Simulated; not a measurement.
# CH3, a composed functional: a self-consistent calculation at fixed positions

Program: an electronic-structure code (development build), plane waves with its own PAW datasets. The system is an isolated atom, molecule or cluster in a periodic box.

## Input

Lengths are in Å, energies in eV and positions fractional. Keys for the starting density, mixing and convergence are left out.

```yaml
crystal:
  lattice:
    - [10.740868, 0.0, 0.0]
    - [0.0, 11.10998, 0.0]
    - [0.0, 0.0, 10.084465]
  atoms:
    - { symbol: C, position: [0.535423342, 0.499325037, 0.512021676], spin: 1.0 }
    - { symbol: H, position: [0.562893256, 0.42044572, 0.472219499] }
    - { symbol: H, position: [0.437106744, 0.493038957, 0.546007473] }
    - { symbol: H, position: [0.541015496, 0.57955428, 0.453992527] }
kpoints:
  mp_grid: { grid: [1, 1, 1], shift: [0.0, 0.0, 0.0] }
magnetization:
  spin_polarized: true
scf:
  occupations: { method: fermi_dirac }
hamiltonian:
  pseudopotentials: { kind: paw }
  xc: { exchange: r2scan, correlation: pbesol }
basis:
  ecutwfc: 500
```

## Result

- Free energy: -299.5624 eV per cell, -74.8906 eV per atom (its zero depends on the PAW datasets)
- Energy extrapolated to zero smearing: -299.5624 eV per cell
- Valence electrons: 7
- k-points at the start of the run: 1
- Spin: collinear
- Total spin moment of the cell: about 1.0 μB

Electrons near each atom are the smooth valence density's integral over a sphere (radii in Å: C 1.06, H 0.66). The spheres may overlap, only waves up to 11 Å⁻¹ are summed, and the values aren't ionic charges. The spin moments are the program's own, from other spheres that don't overlap.

| Atom | Electrons | Spin moment, μB |
|---|---|---|
| C 1 | 4.29 | 0.15 |
| H 2 | 0.99 | 0.00 |
| H 3 | 0.85 | -0.01 |
| H 4 | 0.90 | 0.00 |

Long-wave Fourier components of the smooth valence density, as its integral over the cell times exp(-iG·r), in electrons:

| h k l | d, Å | Re | Im |
|---|---|---|---|
| 0 1 0 | 11.110 | -6.53 | -0.05 |
| 1 0 0 | 10.741 | -6.45 | 1.12 |
| 0 0 1 | 10.085 | -6.58 | 0.17 |
| 1 1 0 | 7.722 | 6.06 | -0.98 |
| 1 -1 0 | 7.722 | 5.99 | -1.04 |
| 0 1 1 | 7.467 | 6.19 | -0.14 |
| 0 1 -1 | 7.467 | 6.09 | 0.26 |
| 1 0 1 | 7.352 | 6.21 | -1.21 |
| 1 0 -1 | 7.352 | 5.93 | -0.91 |
| 1 1 1 | 6.131 | -5.88 | 1.10 |
| 1 1 -1 | 6.131 | -5.53 | 0.74 |
| 1 -1 1 | 6.131 | -5.70 | 1.18 |
| 1 -1 -1 | 6.131 | -5.56 | 0.82 |
| 0 2 0 | 5.555 | 5.31 | 0.10 |

This state isn't known to be the ground state.
